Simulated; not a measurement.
# Y4C4I4, PBE: a self-consistent calculation at fixed positions

Program: an electronic-structure code (development build), plane waves with its own PAW datasets. The cell is strained, with displaced atoms. It was generated, and needn't be a real material.

## Input

Lengths are in Å, energies in eV and positions fractional. Keys for the starting density, mixing and convergence are left out.

```yaml
crystal:
  lattice:
    - [3.708991, 5.79202, 0.11747]
    - [3.652426, -1.895685, 0.061179]
    - [0.335159, -0.071739, -10.21087]
  atoms:
    - { symbol: "Y", position: [0.078184, 0.209926, 0.861532] }
    - { symbol: "Y", position: [0.581957, 0.718215, 0.86238] }
    - { symbol: "Y", position: [0.424599, 0.298616, 0.130172] }
    - { symbol: "Y", position: [0.938048, 0.7924, 0.144393] }
    - { symbol: C, position: [0.222549, 0.626646, 0.967577] }
    - { symbol: C, position: [0.716195, 0.163117, 0.957049] }
    - { symbol: C, position: [0.283726, 0.868016, 0.029695] }
    - { symbol: C, position: [0.808396, 0.37269, 0.041483] }
    - { symbol: I, position: [0.081883, 0.229987, 0.341189] }
    - { symbol: I, position: [0.580208, 0.760254, 0.332323] }
    - { symbol: I, position: [0.423557, 0.220736, 0.67349] }
    - { symbol: I, position: [0.908002, 0.727399, 0.656797] }
kpoints:
  mp_grid: { grid: [3, 5, 2], shift: [0.0, 0.5, 0.0] }
magnetization:
  spin_polarized: false
scf:
  occupations: { method: fermi_dirac }
  lower_state_search: "off"
hamiltonian:
  pseudopotentials: { kind: paw }
  xc: pbe
basis:
  ecutwfc: 420
```

## Result

- Free energy: -46459.8485 eV per cell, -3871.6540 eV per atom (its zero depends on the PAW datasets)
- Energy extrapolated to zero smearing: -46459.7850 eV per cell
- Valence electrons: 128
- k-points at the start of the run: 16
- Spin: not polarised

Electrons near each atom are the smooth valence density's integral over a sphere (radii in Å: Y 1.40, C 1.06, I 1.40). The spheres may overlap, only waves up to 11 Å⁻¹ are summed, and the values aren't ionic charges.

| Atom | Electrons |
|---|---|
| Y 1 | 8.93 |
| Y 2 | 8.95 |
| Y 3 | 8.93 |
| Y 4 | 8.94 |
| C 5 | 4.30 |
| C 6 | 4.02 |
| C 7 | 4.31 |
| C 8 | 4.02 |
| I 9 | 15.17 |
| I 10 | 15.16 |
| I 11 | 15.19 |
| I 12 | 15.16 |

Long-wave Fourier components of the smooth valence density, as its integral over the cell times exp(-iG·r), in electrons:

| h k l | d, Å | Re | Im |
|---|---|---|---|
| 0 0 1 | 10.215 | 8.06 | 0.35 |
| 1 0 0 | 6.850 | 0.00 | 0.46 |
| 1 0 -1 | 5.708 | -0.27 | 0.01 |
| 1 0 1 | 5.671 | -2.24 | -3.37 |
| 0 0 2 | 5.107 | -19.2 | 0.63 |
| 1 0 -2 | 4.108 | 1.24 | -0.36 |
| 0 1 0 | 4.098 | 2.40 | -0.11 |
| 1 0 2 | 4.081 | 3.64 | -1.42 |
| 0 1 1 | 3.827 | -0.44 | -2.12 |
| 0 1 -1 | 3.780 | -3.36 | -0.27 |
| 1 1 0 | 3.667 | -25.1 | -2.99 |
| 1 1 1 | 3.465 | -1.27 | -3.22 |
| 1 1 -1 | 3.438 | 31.4 | 5.69 |
| 2 0 0 | 3.425 | 27.6 | 0.21 |

This state isn't known to be the ground state.
